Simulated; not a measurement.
# Si4Cu4Tb3, r2SCAN: a self-consistent calculation at fixed positions

Program: an electronic-structure code (development build), plane waves with its own PAW datasets. The cell is a crystal's, with a point defect. It was generated, and needn't be a real material.

## Input

Lengths are in Å, energies in eV and positions fractional. Keys for the starting density, mixing and convergence are left out.

```yaml
crystal:
  lattice:
    - [0.003963, -0.051205, 4.143197]
    - [-0.103964, -6.446833, 0.081064]
    - [6.866067, 3.358019, -2.105553]
  atoms:
    - { symbol: Si, position: [0.225186, 0.726846, 0.450269] }
    - { symbol: Si, position: [0.760072, 0.299837, 0.560003] }
    - { symbol: Cu, position: [0.349491, 0.164132, 0.657818] }
    - { symbol: Cu, position: [0.64811, 0.832098, 0.338964] }
    - { symbol: Cu, position: [0.31766, 0.531898, 0.664952] }
    - { symbol: Si, position: [0.684464, 0.484781, 0.33229] }
    - { symbol: Cu, position: [0.475972, 0.839214, 0.994627] }
    - { symbol: Si, position: [0.482864, 0.185147, 0.008178] }
    - { symbol: Tb, position: [0.092034, 0.135548, 0.252222] }
    - { symbol: Tb, position: [0.885017, 0.911663, 0.769345] }
    - { symbol: Tb, position: [0.048149, 0.503135, 0.001324] }
kpoints:
  mp_grid: { grid: [5, 3, 3], shift: [0.0, 0.0, 0.5] }
magnetization:
  spin_polarized: false
scf:
  occupations: { method: fermi_dirac }
  lower_state_search: standard
hamiltonian:
  pseudopotentials: { kind: paw }
  xc: r2scan
basis:
  ecutwfc: 500
```

## Result

- Free energy: -58938.7781 eV per cell, -5358.0707 eV per atom (its zero depends on the PAW datasets)
- Energy extrapolated to zero smearing: -58938.6046 eV per cell
- Valence electrons: 149
- k-points at the start of the run: 23
- Spin: not polarised

Electrons near each atom are the smooth valence density's integral over a sphere (radii in Å: Si 1.40, Cu 1.40, Tb 1.40). The spheres may overlap, only waves up to 11 Å⁻¹ are summed, and the values aren't ionic charges.

| Atom | Electrons |
|---|---|
| Si 1 | 3.57 |
| Si 2 | 3.51 |
| Cu 3 | 18.79 |
| Cu 4 | 18.88 |
| Cu 5 | 18.88 |
| Si 6 | 3.72 |
| Cu 7 | 18.96 |
| Si 8 | 3.87 |
| Tb 9 | 16.97 |
| Tb 10 | 16.95 |
| Tb 11 | 16.85 |

Long-wave Fourier components of the smooth valence density, as its integral over the cell times exp(-iG·r), in electrons:

| h k l | d, Å | Re | Im |
|---|---|---|---|
| 0 0 1 | 6.813 | 3.93 | 12.9 |
| 0 1 -1 | 5.898 | -5.14 | 21.1 |
| 0 1 0 | 5.754 | 15.1 | 12.4 |
| 1 0 0 | 3.966 | -8.90 | -18.4 |
| 1 0 -1 | 3.960 | -8.27 | 8.08 |
| 0 1 -2 | 3.770 | 3.57 | -2.34 |
| 0 1 1 | 3.658 | 1.68 | 2.50 |
| 1 1 -1 | 3.525 | 29.0 | -21.7 |
| 1 -1 0 | 3.445 | 15.3 | 32.6 |
| 0 0 2 | 3.407 | -14.3 | -8.59 |
| 0 2 -1 | 3.221 | 4.53 | -1.75 |
| 1 1 -2 | 3.150 | -25.7 | -6.81 |
| 1 1 0 | 3.111 | -30.7 | 1.13 |
| 1 -1 1 | 3.099 | -15.7 | 9.65 |

This state isn't known to be the ground state.
